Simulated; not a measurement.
# O2Hf, LDA +U: a self-consistent calculation at fixed positions

Program: an electronic-structure code (development build), plane waves with its own PAW datasets. The cell is a crystal's, with a point defect. It was generated, and needn't be a real material.

## Input

Lengths are in Å, energies in eV and positions fractional. Keys for the starting density, mixing and convergence are left out.

```yaml
crystal:
  lattice:
    - [-0.010297, 2.638983, 2.501232]
    - [2.44994, 0.019217, 2.471718]
    - [2.527244, 2.686772, -0.058087]
  atoms:
    - { symbol: O, position: [0.000105, 0.976967, 0.946565] }
    - { symbol: Hf, position: [0.22883, 0.295332, 0.179415] }
    - { symbol: O, position: [0.66387, 0.749303, 0.800464] }
kpoints:
  mp_grid: { grid: [6, 6, 6], shift: [0.0, 0.0, 0.5] }
magnetization:
  spin_polarized: false
scf:
  occupations: { method: fermi_dirac, width: 0.0502 }
  lower_state_search: "off"
hamiltonian:
  pseudopotentials: { kind: paw }
  xc: lda
  hubbard:
    projectors: all-electron-ortho-atomic
    sites: [{ species: Hf, l: d, u_eff: 4.38 }]
basis:
  ecutwfc: 420
```

## Result

- Free energy: -16584.9146 eV per cell, -5528.3049 eV per atom (its zero depends on the PAW datasets)
- Energy extrapolated to zero smearing: -16584.9146 eV per cell
- Valence electrons: 38
- k-points at the start of the run: 108
- Spin: not polarised

Electrons near each atom are the smooth valence density's integral over a sphere (radii in Å: O 0.95, Hf 1.40). The spheres may overlap, only waves up to 11 Å⁻¹ are summed, and the values aren't ionic charges.

| Atom | Electrons |
|---|---|
| O 1 | 5.83 |
| Hf 2 | 23.99 |
| O 3 | 5.66 |

Eigenvalues of the Hubbard occupation matrices (for one spin):

- Hf 2 5d: 0.18 0.20 0.21 0.23 0.26

Long-wave Fourier components of the smooth valence density, as its integral over the cell times exp(-iG·r), in electrons:

| h k l | d, Å | Re | Im |
|---|---|---|---|
| 0 0 1 | 3.017 | 13.3 | -9.88 |
| 1 0 0 | 2.945 | 4.49 | -13.1 |
| 1 1 1 | 2.924 | 0.12 | 14.0 |
| 0 1 0 | 2.895 | -0.34 | -11.1 |
| 1 0 1 | 2.652 | -13.4 | -8.22 |
| 1 1 0 | 2.514 | -14.5 | 0.84 |
| 0 1 1 | 2.492 | -15.2 | 0.57 |
| 1 1 2 | 1.840 | 12.6 | 9.08 |
| 0 1 -1 | 1.834 | 13.2 | -6.89 |
| 2 1 1 | 1.815 | 14.0 | 7.47 |
| 1 0 -1 | 1.802 | 14.3 | -2.17 |
| 1 -1 0 | 1.793 | 14.4 | 5.18 |
| 1 2 1 | 1.740 | 14.4 | 2.07 |
| 1 0 2 | 1.604 | -6.13 | 3.90 |

This state isn't known to be the ground state.
